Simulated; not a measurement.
# In2Se4Tl2, a composed functional: a self-consistent calculation at fixed positions

Program: an electronic-structure code (development build), plane waves with its own PAW datasets. The cell is disordered. It was generated, and needn't be a real material.

## Input

Lengths are in Å, energies in eV and positions fractional. Keys for the starting density, mixing and convergence are left out.

```yaml
crystal:
  lattice:
    - [7.202571, 0.183291, -0.092612]
    - [1.3031, 5.662495, 0.358586]
    - [0.520701, 0.562227, 6.322534]
  atoms:
    - { symbol: In, position: [0.726471, 0.239357, 0.397601] }
    - { symbol: In, position: [0.148921, 0.094878, 0.668309] }
    - { symbol: Se, position: [0.739657, 0.155982, 0.912053] }
    - { symbol: Se, position: [0.35371, 0.572901, 0.930338] }
    - { symbol: Se, position: [0.394547, 0.077953, 0.193773] }
    - { symbol: Se, position: [0.94817, 0.594632, 0.107225] }
    - { symbol: Tl, position: [0.725952, 0.691067, 0.668543] }
    - { symbol: Tl, position: [0.280744, 0.596957, 0.432508] }
kpoints:
  mp_grid: { grid: [3, 3, 3], shift: [0.0, 0.0, 0.0] }
magnetization:
  spin_polarized: false
scf:
  occupations: { method: fermi_dirac }
  lower_state_search: "off"
hamiltonian:
  pseudopotentials: { kind: paw }
  xc: { exchange: r2scan, correlation: pbe }
basis:
  ecutwfc: 500
```

## Result

- Free energy: -56045.3258 eV per cell, -7005.6657 eV per atom (its zero depends on the PAW datasets)
- Energy extrapolated to zero smearing: -56045.2316 eV per cell
- Valence electrons: 116
- k-points at the start of the run: 14
- Spin: not polarised

Electrons near each atom are the smooth valence density's integral over a sphere (radii in Å: In 1.40, Se 1.40, Tl 1.40). The spheres may overlap, only waves up to 11 Å⁻¹ are summed, and the values aren't ionic charges.

| Atom | Electrons |
|---|---|
| In 1 | 11.21 |
| In 2 | 11.17 |
| Se 3 | 14.74 |
| Se 4 | 14.72 |
| Se 5 | 14.73 |
| Se 6 | 14.72 |
| Tl 7 | 11.15 |
| Tl 8 | 11.16 |

Long-wave Fourier components of the smooth valence density, as the integral over the cell of the density times exp(-iG·r), in electrons:

| h k l | d, Å | Re | Im |
|---|---|---|---|
| 1 0 0 | 6.977 | -6.33 | 0.83 |
| 0 0 1 | 6.278 | 12.2 | -0.95 |
| 0 1 0 | 5.574 | -6.88 | -5.10 |
| 1 1 0 | 4.976 | 5.27 | 9.62 |
| 1 0 1 | 4.742 | -8.10 | 5.88 |
| 1 0 -1 | 4.595 | 5.84 | -1.28 |
| 0 1 1 | 4.526 | -9.18 | 2.40 |
| 1 1 1 | 4.242 | 4.83 | 28.6 |
| 1 -1 0 | 3.921 | -16.7 | -0.44 |
| 0 1 -1 | 3.884 | -0.66 | -0.41 |
| 1 1 -1 | 3.629 | -12.4 | -2.38 |
| 2 0 0 | 3.489 | -28.2 | 18.8 |
| 1 -1 -1 | 3.468 | 5.64 | -23.8 |
| 2 1 0 | 3.339 | -14.0 | -4.67 |

This state isn't known to be the ground state.
